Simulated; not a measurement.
# Ge7TlSm4Li4, revPBE: a self-consistent calculation at fixed positions

Program: an electronic-structure code (development build), plane waves with its own PAW datasets. The cell is a crystal's, with a point defect. It was generated, and needn't be a real material.

## Input

Lengths are in Å, energies in eV and positions fractional. Keys for the starting density, mixing and convergence are left out.

```yaml
crystal:
  lattice:
    - [8.206969, 0.136385, -0.183906]
    - [0.068535, 3.843389, -0.039994]
    - [-0.249296, -0.107887, 10.513214]
  atoms:
    - { symbol: Ge, position: [0.2023, 0.223854, 0.044542] }
    - { symbol: Ge, position: [0.266838, 0.782268, 0.561296] }
    - { symbol: Ge, position: [0.728508, 0.240131, 0.44385] }
    - { symbol: Ge, position: [0.785982, 0.725965, 0.947185] }
    - { symbol: Ge, position: [0.160533, 0.237883, 0.695497] }
    - { symbol: Tl, position: [0.340294, 0.69239, 0.183581] }
    - { symbol: Ge, position: [0.663035, 0.22092, 0.807058] }
    - { symbol: Ge, position: [0.845925, 0.779569, 0.32494] }
    - { symbol: Sm, position: [0.118431, 0.246809, 0.365193] }
    - { symbol: Sm, position: [0.376172, 0.777847, 0.859265] }
    - { symbol: Sm, position: [0.657301, 0.260586, 0.132389] }
    - { symbol: Sm, position: [0.871144, 0.770549, 0.645108] }
    - { symbol: Li, position: [0.479592, 0.257815, 0.606584] }
    - { symbol: Li, position: [0.9964, 0.730848, 0.098939] }
    - { symbol: Li, position: [0.99457, 0.3035, 0.895084] }
    - { symbol: Li, position: [0.534594, 0.728874, 0.392925] }
kpoints:
  mp_grid: { grid: [3, 5, 2], shift: [0.5, 0.0, 0.0] }
magnetization:
  spin_polarized: false
scf:
  occupations: { method: fermi_dirac }
  lower_state_search: "off"
hamiltonian:
  pseudopotentials: { kind: paw }
  xc: revpbe
basis:
  ecutwfc: 420
```

## Result

- Free energy: -75366.5309 eV per cell, -4710.4082 eV per atom (its zero depends on the PAW datasets)
- Energy extrapolated to zero smearing: -75364.9458 eV per cell
- Valence electrons: 187
- k-points at the start of the run: 16
- Spin: not polarised

Electrons near each atom are the smooth valence density's integral over a sphere (radii in Å: Ge 1.40, Tl 1.40, Sm 1.40, Li 1.40). The spheres may overlap, only waves up to 11 Å⁻¹ are summed, and the values aren't ionic charges.

| Atom | Electrons |
|---|---|
| Ge 1 | 13.03 |
| Ge 2 | 13.02 |
| Ge 3 | 13.09 |
| Ge 4 | 13.07 |
| Ge 5 | 13.04 |
| Tl 6 | 11.54 |
| Ge 7 | 13.02 |
| Ge 8 | 13.10 |
| Sm 9 | 13.68 |
| Sm 10 | 13.70 |
| Sm 11 | 13.70 |
| Sm 12 | 13.70 |
| Li 13 | 2.85 |
| Li 14 | 3.01 |
| Li 15 | 3.06 |
| Li 16 | 2.90 |

Long-wave Fourier components of the smooth valence density, as its integral over the cell times exp(-iG·r), in electrons:

| h k l | d, Å | Re | Im |
|---|---|---|---|
| 0 0 1 | 10.504 | 0.22 | 4.42 |
| 1 0 0 | 8.197 | 7.46 | 4.21 |
| 1 0 -1 | 6.610 | -20.8 | 3.16 |
| 1 0 1 | 6.324 | -12.4 | -2.35 |
| 0 0 2 | 5.252 | -0.64 | 3.12 |
| 1 0 -2 | 4.516 | 23.6 | -0.38 |
| 1 0 2 | 4.333 | -20.0 | -0.59 |
| 2 0 0 | 4.098 | -54.4 | -2.70 |
| 2 0 -1 | 3.878 | 2.50 | -0.09 |
| 0 1 0 | 3.841 | 6.20 | -3.14 |
| 2 0 1 | 3.760 | -3.85 | -2.45 |
| 0 1 -1 | 3.630 | -1.62 | -7.06 |
| 0 1 1 | 3.585 | -7.98 | 4.32 |
| 1 1 0 | 3.524 | 0.54 | -1.45 |

This state isn't known to be the ground state.
